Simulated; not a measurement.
# FeSc3C4, a composed functional: a self-consistent calculation at fixed positions

Program: an electronic-structure code (development build), plane waves with its own PAW datasets. The cell is strained, with displaced atoms. It was generated, and needn't be a real material.

## Input

Lengths are in Å, energies in eV and positions fractional. Keys for the starting density, mixing and convergence are left out.

```yaml
crystal:
  lattice:
    - [-0.00037, 4.429348, -0.14019]
    - [3.16999, -0.000285, 0.006206]
    - [1.573669, 2.408027, -6.203958]
  atoms:
    - { symbol: Fe, position: [0.018724, 0.494836, 0.004259] }
    - { symbol: Sc, position: [0.506627, 0.002367, 0.004424] }
    - { symbol: Sc, position: [0.824579, 0.818528, 0.371195] }
    - { symbol: Sc, position: [0.19636, 0.194369, 0.622339] }
    - { symbol: C, position: [0.448955, 0.638219, 0.754901] }
    - { symbol: C, position: [0.780821, 0.640211, 0.754965] }
    - { symbol: C, position: [0.525508, 0.370548, 0.246143] }
    - { symbol: C, position: [0.185836, 0.37113, 0.246199] }
kpoints:
  mp_grid: { grid: [5, 6, 3], shift: [0.0, 0.0, 0.0] }
magnetization:
  spin_polarized: false
scf:
  occupations: { method: gaussian, width: 0.0254 }
  lower_state_search: "off"
hamiltonian:
  pseudopotentials: { kind: paw }
  xc: { exchange: r2scan, correlation: pbe }
basis:
  ecutwfc: 500
```

## Result

- Free energy: -11917.3073 eV per cell, -1489.6634 eV per atom (its zero depends on the PAW datasets)
- Energy extrapolated to zero smearing: -11917.3067 eV per cell
- Valence electrons: 65
- k-points at the start of the run: 46
- Spin: not polarised

Electrons near each atom are the smooth valence density's integral over a sphere (radii in Å: Fe 1.40, Sc 1.40, C 1.06). The spheres may overlap, only waves up to 11 Å⁻¹ are summed, and the values aren't ionic charges.

| Atom | Electrons |
|---|---|
| Fe 1 | 16.35 |
| Sc 2 | 10.18 |
| Sc 3 | 9.97 |
| Sc 4 | 9.87 |
| C 5 | 4.18 |
| C 6 | 4.13 |
| C 7 | 4.08 |
| C 8 | 4.22 |

Long-wave Fourier components of the smooth valence density, as its integral over the cell times exp(-iG·r), in electrons:

| h k l | d, Å | Re | Im |
|---|---|---|---|
| 0 0 1 | 6.128 | 11.2 | -0.94 |
| 1 0 1 | 4.247 | 6.79 | -2.14 |
| 1 0 0 | 4.079 | 7.41 | -1.90 |
| 1 0 2 | 3.100 | -3.97 | -0.91 |
| 0 1 0 | 3.072 | -6.65 | -0.46 |
| 0 1 1 | 3.066 | -7.57 | -0.19 |
| 0 0 2 | 3.064 | 8.22 | -0.91 |
| 1 0 -1 | 2.911 | -3.27 | 0.39 |
| 1 1 1 | 2.576 | -1.00 | 0.93 |
| 1 -1 0 | 2.576 | -0.89 | 1.95 |
| 0 1 -1 | 2.509 | -8.97 | -0.10 |
| 0 1 2 | 2.500 | -9.85 | -0.34 |
| 1 -1 1 | 2.410 | -22.2 | 2.15 |
| 1 1 2 | 2.404 | -21.6 | 2.48 |

This state isn't known to be the ground state.
